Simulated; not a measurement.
# Hg2GeSe4S, HSE06: a self-consistent calculation at fixed positions

Program: an electronic-structure code (development build), plane waves with its own PAW datasets. The cell is a crystal's, with a point defect. It was generated, and needn't be a real material.

## Input

Lengths are in Å, energies in eV and positions fractional. Keys for the starting density, mixing and convergence are left out.

```yaml
crystal:
  lattice:
    - [0.021529, 5.808732, -0.018027]
    - [5.811805, 0.021529, -0.070515]
    - [2.986565, 2.933, -5.895084]
  atoms:
    - { symbol: Hg, position: [0.243243, 0.733408, 0.510674] }
    - { symbol: Ge, position: [0.727311, 0.272286, 0.488519] }
    - { symbol: Se, position: [0.868196, 0.288243, 0.768972] }
    - { symbol: Se, position: [0.664608, 0.641401, 0.228097] }
    - { symbol: Se, position: [0.350746, 0.955923, 0.754023] }
    - { symbol: Se, position: [0.061887, 0.11455, 0.215982] }
    - { symbol: Hg, position: [0.521, 0.526787, 0.981401] }
    - { symbol: S, position: [0.968459, 0.59693, 0.929839] }
kpoints:
  mp_grid: { grid: [2, 2, 2], shift: [0, 0, 0] }
magnetization:
  spin_polarized: false
scf:
  occupations: { method: gaussian, width: 0.1462 }
hamiltonian:
  pseudopotentials: { kind: paw }
  xc: hse06
total_charge: -2
basis:
  ecutwfc: 420
```

## Result

The hybrid ran on the mesh above. Its free energy and density were then corrected to a 4×4×3 mesh, by adding the change that a PBE run showed between the two meshes.

- Free energy: -54692.2993 eV per cell, -6836.5374 eV per atom (its zero depends on the PAW datasets)
- Valence electrons: 126
- k-points at the start of the run: 8
- Spin: not polarised

Electrons near each atom are the smooth valence density's integral over a sphere (radii in Å: Hg 1.40, Ge 1.40, Se 1.40, S 1.32). The spheres may overlap, only waves up to 11 Å⁻¹ are summed, and the values aren't ionic charges.

| Atom | Electrons |
|---|---|
| Hg 1 | 18.74 |
| Ge 2 | 13.15 |
| Se 3 | 15.14 |
| Se 4 | 15.36 |
| Se 5 | 15.20 |
| Se 6 | 14.98 |
| Hg 7 | 18.69 |
| S 8 | 5.69 |

Long-wave Fourier components of the smooth valence density, as its integral over the cell times exp(-iG·r), in electrons:

| h k l | d, Å | Re | Im |
|---|---|---|---|
| 0 0 1 | 5.849 | -1.05 | 4.86 |
| 0 1 1 | 5.255 | -7.62 | 3.24 |
| 1 0 1 | 5.215 | 0.16 | 5.15 |
| 1 0 0 | 5.190 | -6.17 | 3.82 |
| 0 1 0 | 5.155 | -11.9 | 2.14 |
| 1 1 1 | 4.123 | -14.4 | -9.23 |
| 1 -1 0 | 4.093 | -9.95 | -3.72 |
| 1 1 2 | 3.404 | 27.1 | 40.2 |
| 1 -1 -1 | 3.374 | 33.1 | 42.7 |
| 1 1 0 | 3.337 | 37.2 | -42.6 |
| 1 -1 1 | 3.334 | 41.5 | -39.5 |
| 0 1 2 | 3.275 | -23.4 | 6.01 |
| 1 0 2 | 3.247 | -21.3 | -8.22 |
| 1 0 -1 | 3.229 | -14.7 | 10.6 |

This state isn't known to be the ground state.
